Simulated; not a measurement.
# ITmO4PbBi, a composed functional: a self-consistent calculation at fixed positions

Program: an electronic-structure code (development build), plane waves with its own PAW datasets. The cell is a crystal's, with a point defect. It was generated, and needn't be a real material.

## Input

Lengths are in Å, energies in eV and positions fractional. Keys for the starting density, mixing and convergence are left out.

```yaml
crystal:
  lattice:
    - [3.936339, -0.000164, 9.4e-05]
    - [-0.000164, 3.935293, 0.000685]
    - [0.000231, 0.001686, 9.680217]
  atoms:
    - { symbol: I, position: [0.018126, 0.991978, 0.502216] }
    - { symbol: Tm, position: [0.963973, 0.914227, 0.997303] }
    - { symbol: O, position: [0.508052, 0.985822, 0.869168] }
    - { symbol: O, position: [0.010681, 0.493713, 0.85093] }
    - { symbol: O, position: [0.53584, 0.948149, 0.143957] }
    - { symbol: O, position: [0.950506, 0.495814, 0.147103] }
    - { symbol: Pb, position: [0.475527, 0.556405, 0.728436] }
    - { symbol: Bi, position: [0.528962, 0.476214, 0.264125] }
kpoints:
  mp_grid: { grid: [5, 5, 2], shift: [0.0, 0.0, 0.5] }
magnetization:
  spin_polarized: false
scf:
  occupations: { method: gaussian, width: 0.0221 }
  lower_state_search: "off"
hamiltonian:
  pseudopotentials: { kind: paw }
  xc: { exchange: { pbe: 0.4, rpbe: 0.6 }, correlation: pbesol }
basis:
  ecutwfc: 420
```

## Result

- Free energy: -47095.5389 eV per cell, -5886.9424 eV per atom (its zero depends on the PAW datasets)
- Energy extrapolated to zero smearing: -47095.5353 eV per cell
- Valence electrons: 93
- k-points at the start of the run: 25
- Spin: not polarised

Electrons near each atom are the smooth valence density's integral over a sphere (radii in Å: I 1.40, Tm 1.40, O 0.95, Pb 1.40, Bi 1.40). The spheres may overlap, only waves up to 11 Å⁻¹ are summed, and the values aren't ionic charges.

| Atom | Electrons |
|---|---|
| I 1 | 15.13 |
| Tm 2 | 20.96 |
| O 3 | 5.62 |
| O 4 | 5.62 |
| O 5 | 5.66 |
| O 6 | 5.73 |
| Pb 7 | 11.97 |
| Bi 8 | 12.81 |

Long-wave Fourier components of the smooth valence density, as its integral over the cell times exp(-iG·r), in electrons:

| h k l | d, Å | Re | Im |
|---|---|---|---|
| 0 0 1 | 9.680 | 17.5 | -0.59 |
| 0 0 2 | 4.840 | 6.89 | -0.46 |
| 1 0 0 | 3.936 | 10.7 | 5.60 |
| 0 1 0 | 3.935 | 8.89 | 13.3 |
| 1 0 1 | 3.647 | 11.8 | 8.17 |
| 1 0 -1 | 3.646 | 1.63 | 5.55 |
| 0 1 1 | 3.646 | 1.97 | 10.4 |
| 0 1 -1 | 3.645 | 9.11 | 7.87 |
| 0 0 3 | 3.227 | -5.85 | 2.92 |
| 1 0 2 | 3.054 | 41.2 | 2.33 |
| 0 1 2 | 3.054 | 41.5 | 8.11 |
| 1 0 -2 | 3.054 | 37.7 | 0.77 |
| 0 1 -2 | 3.053 | 38.0 | 5.98 |
| 1 -1 0 | 2.783 | 20.2 | -3.08 |

This state isn't known to be the ground state.
